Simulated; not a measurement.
# Lu2I2Br2Rb2O2Fe, r2SCAN +U: a self-consistent calculation at fixed positions

Program: an electronic-structure code (development build), plane waves with its own PAW datasets. The cell is a stack of two films. It was generated, and needn't be a real material.

## Input

Lengths are in Å, energies in eV and positions fractional. Keys for the starting density, mixing and convergence are left out.

```yaml
crystal:
  lattice:
    - [4.416594, -0.046645, -4.9e-05]
    - [-0.046645, 4.261573, -0.058024]
    - [-0.000201, -0.239273, 17.614088]
  atoms:
    - { symbol: Lu, position: [0.947133, 0.985893, 0.224767] }
    - { symbol: Lu, position: [0.457208, 0.527572, 0.367836] }
    - { symbol: I, position: [0.426523, 0.515647, 0.10978] }
    - { symbol: I, position: [0.974457, 0.0302, 0.480439] }
    - { symbol: Br, position: [0.961699, 0.518611, 0.289035] }
    - { symbol: Br, position: [0.458222, 0.054296, 0.287283] }
    - { symbol: Rb, position: [0.57516, 0.535088, 0.779553] }
    - { symbol: Rb, position: [0.046001, 0.036635, 0.925631] }
    - { symbol: O, position: [0.58194, 0.565537, 0.947531] }
    - { symbol: O, position: [0.100893, 0.069068, 0.764397] }
    - { symbol: Fe, position: [0.105032, 0.053282, 0.669632], spin: 4.0 }
kpoints:
  mp_grid: { grid: [4, 4, 1], shift: [0.5, 0.0, 0.5] }
magnetization:
  spin_polarized: true
scf:
  occupations: { method: fermi_dirac }
hamiltonian:
  pseudopotentials: { kind: paw }
  xc: r2scan
  hubbard:
    projectors: all-electron-ortho-atomic
    sites: [{ species: Fe, l: d, u_eff: 3.3 }]
basis:
  ecutwfc: 500
```

## Result

- Free energy: -62306.7075 eV per cell, -5664.2461 eV per atom (its zero depends on the PAW datasets)
- Energy extrapolated to zero smearing: -62306.6450 eV per cell
- Valence electrons: 144
- k-points at the start of the run: 8
- Spin: collinear
- Total spin moment of the cell: about 3.8 μB

Electrons near each atom are the smooth valence density's integral over a sphere (radii in Å: Lu 1.40, I 1.40, Br 1.40, Rb 1.40, O 0.95, Fe 1.40). The spheres may overlap, only waves up to 11 Å⁻¹ are summed, and the values aren't ionic charges. The spin moments are the program's own, from other spheres that don't overlap.

| Atom | Electrons | Spin moment, μB |
|---|---|---|
| Lu 1 | 23.41 | 0.17 |
| Lu 2 | 23.14 | 0.24 |
| I 3 | 15.04 | -0.02 |
| I 4 | 15.05 | 0.00 |
| Br 5 | 6.72 | 0.02 |
| Br 6 | 6.68 | 0.03 |
| Rb 7 | 7.47 | -0.01 |
| Rb 8 | 7.46 | 0.00 |
| O 9 | 5.36 | -0.90 |
| O 10 | 5.70 | 0.06 |
| Fe 11 | 15.75 | 2.68 |

Eigenvalues of the Hubbard occupation matrices (spin up; spin down):

- Fe 11 3d: 0.91 0.99 0.99 1.00 1.00; 0.00 0.10 0.10 0.35 0.98

Long-wave Fourier components of the smooth valence density, as its integral over the cell times exp(-iG·r), in electrons:

| h k l | d, Å | Re | Im |
|---|---|---|---|
| 0 0 1 | 17.609 | -11.6 | -34.1 |
| 0 0 2 | 8.805 | -29.2 | 11.4 |
| 0 0 3 | 5.870 | 7.73 | -3.97 |
| 1 0 0 | 4.416 | 11.5 | -10.3 |
| 0 0 4 | 4.402 | 4.61 | 19.2 |
| 1 0 -1 | 4.284 | -17.1 | -7.37 |
| 1 0 1 | 4.283 | -3.88 | 13.9 |
| 0 1 0 | 4.260 | 12.2 | -1.36 |
| 0 1 -1 | 4.166 | -20.3 | -8.21 |
| 0 1 1 | 4.115 | -3.15 | 17.0 |
| 1 0 -2 | 3.948 | -5.59 | 20.1 |
| 1 0 2 | 3.946 | -17.5 | -17.3 |
| 0 1 -2 | 3.876 | -9.43 | 21.2 |
| 0 1 2 | 3.794 | -18.3 | -19.1 |

This state isn't known to be the ground state.
